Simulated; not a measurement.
# Sb4Ag2Ce2, PBE +U: a self-consistent calculation at fixed positions

Program: an electronic-structure code (development build), plane waves with its own PAW datasets. The cell matches entry 1509191 of the Crystallography Open Database, at 1.021 times its volume per atom.

## Input

Lengths are in Å, energies in eV and positions fractional. Keys for the starting density, mixing and convergence are left out.

```yaml
crystal:
  lattice:
    - [4.39479459, 0.0, 0.0]
    - [0.0, 4.39479459, 0.0]
    - [0.0, 0.0, 10.79741243]
  atoms:
    - { symbol: Sb, position: [0.75, 0.25, 0.0], spin: 0.0 }
    - { symbol: Sb, position: [0.25, 0.75, 0.0], spin: 0.0 }
    - { symbol: Ag, position: [0.75, 0.25, 0.5], spin: 0.0 }
    - { symbol: Ag, position: [0.25, 0.75, 0.5], spin: 0.0 }
    - { symbol: Sb, position: [0.25, 0.25, 0.67363], spin: 0.0 }
    - { symbol: Sb, position: [0.75, 0.75, 0.32637], spin: 0.0 }
    - { symbol: Ce, position: [0.25, 0.25, 0.23788], spin: 1.0 }
    - { symbol: Ce, position: [0.75, 0.75, 0.76212], spin: -1.0 }
kpoints:
  mp_grid: { grid: [4, 4, 2], shift: [0.5, 0.5, 0.0] }
magnetization:
  spin_polarized: true
scf:
  occupations: { method: fermi_dirac, width: 0.0251 }
hamiltonian:
  pseudopotentials: { kind: paw }
  xc: pbe
  hubbard:
    projectors: all-electron-ortho-atomic
    sites: [{ species: Ce, l: f, u_eff: 5.66 }]
basis:
  ecutwfc: 420
```

## Result

- Free energy: -54274.3128 eV per cell, -6784.2891 eV per atom (its zero depends on the PAW datasets)
- Energy extrapolated to zero smearing: -54274.3083 eV per cell
- Valence electrons: 122
- k-points at the start of the run: 16 (the crystal's symmetry wasn't imposed)
- Spin: collinear
- Total spin moment of the cell: about 0.0 μB

Electrons near each atom are the smooth valence density's integral over a sphere (radii in Å: Sb 1.40, Ag 1.40, Ce 1.40). The spheres may overlap, only waves up to 11 Å⁻¹ are summed, and the values aren't ionic charges. The spin moments are the program's own, from other spheres that don't overlap.

| Atom | Electrons | Spin moment, μB |
|---|---|---|
| Sb 1 | 13.10 | 0.00 |
| Sb 2 | 13.10 | 0.00 |
| Ag 3 | 18.07 | 0.00 |
| Ag 4 | 18.07 | 0.00 |
| Sb 5 | 13.22 | 0.01 |
| Sb 6 | 13.22 | -0.01 |
| Ce 7 | 9.29 | 1.00 |
| Ce 8 | 9.29 | -1.00 |

Long-wave Fourier components of the smooth valence density, as its integral over the cell times exp(-iG·r), in electrons:

| h k l | d, Å | Re | Im |
|---|---|---|---|
| 0 0 1 | 10.797 | -19.7 | 0.00 |
| 0 0 2 | 5.399 | 26.6 | 0.00 |
| 0 1 1 | 4.071 | 5.95 | 0.00 |
| 0 1 -1 | 4.071 | -5.95 | 0.00 |
| 1 0 1 | 4.071 | 5.95 | 0.00 |
| 1 0 -1 | 4.071 | -5.95 | 0.00 |
| 0 0 3 | 3.599 | 9.37 | 0.00 |
| 0 1 2 | 3.408 | -17.8 | 0.00 |
| 0 1 -2 | 3.408 | 17.8 | 0.00 |
| 1 0 2 | 3.408 | -17.8 | 0.00 |
| 1 0 -2 | 3.408 | 17.8 | 0.00 |
| 1 1 0 | 3.108 | 16.4 | 0.00 |
| 1 -1 0 | 3.108 | -16.4 | 0.00 |
| 0 1 3 | 2.784 | 5.48 | 0.00 |

This state isn't known to be the ground state. An open f shell has many self-consistent states, and a run often ends in a higher one.
